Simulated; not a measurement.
# Hg3Sr3O6, PBEsol: a self-consistent calculation at fixed positions

Program: an electronic-structure code (development build), plane waves with its own PAW datasets. The cell is strained, with displaced atoms. It was generated, and needn't be a real material.

## Input

Lengths are in Å, energies in eV and positions fractional. Keys for the starting density, mixing and convergence are left out.

```yaml
crystal:
  lattice:
    - [3.757472, 0.007834, -0.009948]
    - [-1.871952, 3.247793, 0.00101]
    - [-0.049286, -0.022679, 18.52434]
  atoms:
    - { symbol: Hg, position: [0.388636, 0.006233, 0.668266] }
    - { symbol: Hg, position: [0.001812, 0.375592, 0.335219] }
    - { symbol: Hg, position: [0.617628, 0.617276, 0.00416] }
    - { symbol: Sr, position: [0.36227, 0.006371, 0.168076] }
    - { symbol: Sr, position: [0.051506, 0.413434, 0.832689] }
    - { symbol: Sr, position: [0.647383, 0.621396, 0.503605] }
    - { symbol: O, position: [0.609476, 0.602115, 0.114542] }
    - { symbol: O, position: [0.381038, 0.043851, 0.765974] }
    - { symbol: O, position: [0.000155, 0.368529, 0.433586] }
    - { symbol: O, position: [0.600935, 0.610366, 0.903727] }
    - { symbol: O, position: [0.000476, 0.366235, 0.226432] }
    - { symbol: O, position: [0.347427, 0.98657, 0.561702] }
kpoints:
  mp_grid: { grid: [6, 6, 1], shift: [0.0, 0.0, 0.0] }
magnetization:
  spin_polarized: false
scf:
  occupations: { method: fermi_dirac, width: 0.1367 }
  lower_state_search: "off"
hamiltonian:
  pseudopotentials: { kind: paw }
  xc: pbesol
basis:
  ecutwfc: 420
```

## Result

- Free energy: -54849.6062 eV per cell, -4570.8005 eV per atom (its zero depends on the PAW datasets)
- Energy extrapolated to zero smearing: -54849.6038 eV per cell
- Valence electrons: 126
- k-points at the start of the run: 20
- Spin: not polarised

Electrons near each atom are the smooth valence density's integral over a sphere (radii in Å: Hg 1.40, Sr 1.40, O 0.95). The spheres may overlap, only waves up to 11 Å⁻¹ are summed, and the values aren't ionic charges.

| Atom | Electrons |
|---|---|
| Hg 1 | 19.10 |
| Hg 2 | 19.04 |
| Hg 3 | 18.93 |
| Sr 4 | 8.33 |
| Sr 5 | 8.20 |
| Sr 6 | 8.21 |
| O 7 | 5.63 |
| O 8 | 5.76 |
| O 9 | 5.75 |
| O 10 | 5.72 |
| O 11 | 5.63 |
| O 12 | 5.66 |

Long-wave Fourier components of the smooth valence density, as the integral over the cell of the density times exp(-iG·r), in electrons:

| h k l | d, Å | Re | Im |
|---|---|---|---|
| 0 0 1 | 18.524 | -0.25 | -0.84 |
| 0 0 2 | 9.262 | -0.58 | -1.61 |
| 0 0 3 | 6.175 | 15.8 | -1.52 |
| 0 0 4 | 4.631 | -0.13 | 1.59 |
| 0 0 5 | 3.705 | 0.97 | 3.35 |
| 1 0 0 | 3.259 | -12.4 | -2.51 |
| 0 1 0 | 3.252 | -13.5 | -2.30 |
| 1 -1 0 | 3.248 | -9.68 | -1.07 |
| 1 0 -1 | 3.213 | -25.3 | 37.7 |
| 1 0 1 | 3.207 | -4.58 | -9.51 |
| 0 1 -1 | 3.204 | -5.79 | -6.89 |
| 0 1 1 | 3.201 | -23.4 | 38.0 |
| 1 -1 -1 | 3.201 | 7.94 | 1.14 |
| 1 -1 1 | 3.197 | 45.5 | 0.17 |

This state isn't known to be the ground state.
